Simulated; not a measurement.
# Ge4Fe3O8Cl, r2SCAN +U: a self-consistent calculation at fixed positions

Program: an electronic-structure code (development build), plane waves with its own PAW datasets. The cell is a known structure type with other elements put in, then strained and with its atoms displaced. It was generated, and needn't be a real material.

## Input

Lengths are in Å, energies in eV and positions fractional. Keys for the starting density, mixing and convergence are left out.

```yaml
crystal:
  lattice:
    - [3.70569, -0.039595, -0.037695]
    - [-0.039595, 3.693184, -0.026076]
    - [-0.147222, -0.101844, 14.519032]
  atoms:
    - { symbol: Ge, position: [0.986382, 0.002786, 0.998079] }
    - { symbol: Ge, position: [0.998394, 0.000773, 0.238106] }
    - { symbol: Ge, position: [0.01647, 0.004412, 0.500133] }
    - { symbol: Ge, position: [0.999129, 0.99457, 0.742872] }
    - { symbol: Fe, position: [0.497334, 0.506816, 0.366935] }
    - { symbol: Fe, position: [0.491879, 0.491661, 0.616564] }
    - { symbol: Fe, position: [0.497343, 0.496571, 0.869367] }
    - { symbol: O, position: [0.501844, 0.99743, 0.337133] }
    - { symbol: O, position: [0.016609, 0.496697, 0.339139] }
    - { symbol: O, position: [0.494804, 0.49726, 0.47627] }
    - { symbol: O, position: [0.498426, 0.011405, 0.606455] }
    - { symbol: O, position: [0.990294, 0.495422, 0.603769] }
    - { symbol: O, position: [0.520386, 0.513369, 0.743988] }
    - { symbol: O, position: [0.491265, 0.003056, 0.917377] }
    - { symbol: O, position: [0.994927, 0.503775, 0.91708] }
    - { symbol: Cl, position: [0.50456, 0.494083, 0.120699] }
kpoints:
  mp_grid: { grid: [5, 5, 2], shift: [0.0, 0.0, 0.5] }
magnetization:
  spin_polarized: false
scf:
  occupations: { method: fermi_dirac, width: 0.0155 }
  lower_state_search: "off"
hamiltonian:
  pseudopotentials: { kind: paw }
  xc: r2scan
  hubbard:
    projectors: all-electron-ortho-atomic
    sites: [{ species: Fe, l: d, u_eff: 5.77 }]
basis:
  ecutwfc: 500
```

## Result

- Free energy: -36280.3326 eV per cell, -2267.5208 eV per atom (its zero depends on the PAW datasets)
- Energy extrapolated to zero smearing: -36280.3276 eV per cell
- Valence electrons: 159
- k-points at the start of the run: 25
- Spin: not polarised

Electrons near each atom are the smooth valence density's integral over a sphere (radii in Å: Ge 1.40, Fe 1.40, O 0.95, Cl 1.28). The spheres may overlap, only waves up to 11 Å⁻¹ are summed, and the values aren't ionic charges.

| Atom | Electrons |
|---|---|
| Ge 1 | 12.63 |
| Ge 2 | 12.39 |
| Ge 3 | 12.38 |
| Ge 4 | 12.20 |
| Fe 5 | 17.64 |
| Fe 6 | 17.42 |
| Fe 7 | 16.39 |
| O 8 | 5.70 |
| O 9 | 5.71 |
| O 10 | 5.82 |
| O 11 | 5.75 |
| O 12 | 5.74 |
| O 13 | 5.72 |
| O 14 | 5.71 |
| O 15 | 5.71 |
| Cl 16 | 6.18 |

Eigenvalues of the Hubbard occupation matrices (for one spin):

- Fe 5 3d: 0.26 0.31 0.57 0.98 0.99
- Fe 6 3d: 0.18 0.23 0.87 0.94 0.97
- Fe 7 3d: 0.13 0.18 0.92 0.94 0.99

Long-wave Fourier components of the smooth valence density, as its integral over the cell times exp(-iG·r), in electrons:

| h k l | d, Å | Re | Im |
|---|---|---|---|
| 0 0 1 | 14.516 | -17.5 | 14.0 |
| 0 0 2 | 7.258 | 2.91 | 16.0 |
| 0 0 3 | 4.839 | 14.8 | 19.8 |
| 1 0 0 | 3.704 | -9.67 | -0.80 |
| 0 1 0 | 3.692 | -9.62 | -0.89 |
| 0 0 4 | 3.629 | -10.6 | -2.48 |
| 1 0 -1 | 3.607 | 11.8 | 12.0 |
| 0 1 -1 | 3.591 | 11.0 | 9.80 |
| 1 0 1 | 3.572 | 10.6 | -6.77 |
| 0 1 1 | 3.566 | 11.7 | -9.00 |
| 1 0 -2 | 3.327 | 0.46 | 10.1 |
| 0 1 -2 | 3.310 | 2.17 | 9.72 |
| 1 0 2 | 3.272 | 1.89 | -11.8 |
| 0 1 2 | 3.272 | -0.63 | -12.5 |

This state isn't known to be the ground state.
